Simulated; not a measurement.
# F6TlCs3O, a composed functional: a self-consistent calculation at fixed positions

Program: an electronic-structure code (development build), plane waves with its own PAW datasets. The cell is a crystal's, with a point defect. It was generated, and needn't be a real material.

## Input

Lengths are in Å, energies in eV and positions fractional. Keys for the starting density, mixing and convergence are left out.

```yaml
crystal:
  lattice:
    - [-0.00831, 6.965165, 0.027428]
    - [6.954152, -0.00831, 0.00933]
    - [3.466298, 3.458957, -4.917229]
  atoms:
    - { symbol: F, position: [0.002259, 0.298018, 0.989359] }
    - { symbol: F, position: [0.280568, 0.003081, 0.003606] }
    - { symbol: F, position: [0.995432, 0.708354, 0.018446] }
    - { symbol: F, position: [0.716599, 0.0034, 0.996359] }
    - { symbol: Tl, position: [0.980939, 0.001696, 0.009814] }
    - { symbol: F, position: [0.216544, 0.206357, 0.568845] }
    - { symbol: F, position: [0.793112, 0.790796, 0.414713] }
    - { symbol: Cs, position: [0.498134, 0.495612, 0.011116] }
    - { symbol: Cs, position: [0.736663, 0.242726, 0.508949] }
    - { symbol: Cs, position: [0.243332, 0.749961, 0.486811] }
    - { symbol: O, position: [0.85902, 0.712694, 0.008414] }
kpoints:
  mp_grid: { grid: [3, 3, 4], shift: [0.0, 0.0, 0.0] }
magnetization:
  spin_polarized: false
scf:
  occupations: { method: tetrahedron }
  lower_state_search: "off"
hamiltonian:
  pseudopotentials: { kind: paw }
  xc:
    exchange: { pbe: { weight: 1.0, kappa: 0.817, mu: 0.2244 } }
    correlation: { pbe: { weight: 1.0, beta: 0.0872 } }
basis:
  ecutwfc: 420
```

## Result

- Free energy: -33846.4426 eV per cell, -3076.9493 eV per atom (its zero depends on the PAW datasets)
- Valence electrons: 88
- k-points at the start of the run: 19
- Spin: not polarised

Electrons near each atom are the smooth valence density's integral over a sphere (radii in Å: F 0.96, Tl 1.40, Cs 1.40, O 0.95). The spheres may overlap, only waves up to 11 Å⁻¹ are summed, and the values aren't ionic charges.

| Atom | Electrons |
|---|---|
| F 1 | 6.75 |
| F 2 | 6.72 |
| F 3 | 8.21 |
| F 4 | 6.79 |
| Tl 5 | 12.07 |
| F 6 | 6.69 |
| F 7 | 6.74 |
| Cs 8 | 6.70 |
| Cs 9 | 6.71 |
| Cs 10 | 6.71 |
| O 11 | 7.54 |

Long-wave Fourier components of the smooth valence density, as its integral over the cell times exp(-iG·r), in electrons:

| h k l | d, Å | Re | Im |
|---|---|---|---|
| 1 0 0 | 5.712 | 20.9 | 5.53 |
| 0 1 0 | 5.692 | 16.3 | 4.75 |
| 0 1 1 | 5.678 | 17.4 | 4.86 |
| 1 0 1 | 5.670 | 20.6 | 5.04 |
| 0 0 1 | 4.936 | 23.8 | -2.31 |
| 1 -1 0 | 4.927 | 14.5 | -4.05 |
| 1 1 1 | 4.915 | 6.63 | 1.92 |
| 1 1 0 | 3.496 | -1.09 | 3.72 |
| 1 -1 -1 | 3.493 | 7.88 | -0.69 |
| 2 0 1 | 3.482 | 31.1 | 6.61 |
| 1 -1 1 | 3.481 | 5.17 | -3.29 |
| 0 2 1 | 3.477 | 28.6 | -1.08 |
| 1 1 2 | 3.470 | 0.35 | 1.83 |
| 1 0 -1 | 2.984 | 8.34 | 5.45 |

This state isn't known to be the ground state.
